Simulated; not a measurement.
# TaCd3, a composed functional: a self-consistent calculation at fixed positions

Program: an electronic-structure code (development build), plane waves with its own PAW datasets. The cell is a known structure type with other elements put in, at an estimated volume. It was generated, and needn't be a real material.

## Input

Lengths are in Å, energies in eV and positions fractional. Keys for the starting density, mixing and convergence are left out.

```yaml
crystal:
  lattice:
    - [4.828029, 0.0, 0.0]
    - [0.0, 4.828029, 0.0]
    - [0.0, 0.0, 4.828029]
  atoms:
    - { symbol: Ta, position: [0.0, 0.0, 0.0] }
    - { symbol: Cd, position: [0.5, 0.0, 0.0] }
    - { symbol: Cd, position: [0.0, 0.5, 0.0] }
    - { symbol: Cd, position: [0.0, 0.0, 0.5] }
kpoints:
  mp_grid: { grid: [4, 4, 4], shift: [0.0, 0.0, 0.0] }
magnetization:
  spin_polarized: false
scf:
  occupations: { method: fermi_dirac, width: 0.0732 }
  lower_state_search: "off"
hamiltonian:
  pseudopotentials: { kind: paw }
  xc: { exchange: r2scan, correlation: pbesol }
basis:
  ecutwfc: 500
```

## Result

- Free energy: -34778.5443 eV per cell, -8694.6361 eV per atom (its zero depends on the PAW datasets)
- Energy extrapolated to zero smearing: -34778.5328 eV per cell
- Valence electrons: 73
- k-points at the start of the run: 10
- Spin: not polarised

Electrons near each atom are the smooth valence density's integral over a sphere (radii in Å: Ta 1.40, Cd 1.40). The spheres may overlap, only waves up to 11 Å⁻¹ are summed, and the values aren't ionic charges.

| Atom | Electrons |
|---|---|
| Ta 1 | 12.01 |
| Cd 2 | 19.10 |
| Cd 3 | 19.10 |
| Cd 4 | 19.10 |

Long-wave Fourier components of the smooth valence density, as its integral over the cell times exp(-iG·r), in electrons:

| h k l | d, Å | Re | Im |
|---|---|---|---|
| 0 0 1 | 4.828 | 26.6 | 0.00 |
| 0 1 0 | 4.828 | 26.6 | 0.00 |
| 1 0 0 | 4.828 | 26.6 | 0.00 |
| 0 1 1 | 3.414 | -6.92 | 0.00 |
| 0 1 -1 | 3.414 | -6.92 | 0.00 |
| 1 0 1 | 3.414 | -6.92 | 0.00 |
| 1 0 -1 | 3.414 | -6.92 | 0.00 |
| 1 1 0 | 3.414 | -6.92 | 0.00 |
| 1 -1 0 | 3.414 | -6.92 | 0.00 |
| 1 1 1 | 2.788 | -32.2 | 0.00 |
| 1 1 -1 | 2.788 | -32.2 | 0.00 |
| 1 -1 1 | 2.788 | -32.2 | 0.00 |
| 1 -1 -1 | 2.788 | -32.2 | 0.00 |
| 0 0 2 | 2.414 | 38.9 | 0.00 |

This state isn't known to be the ground state.
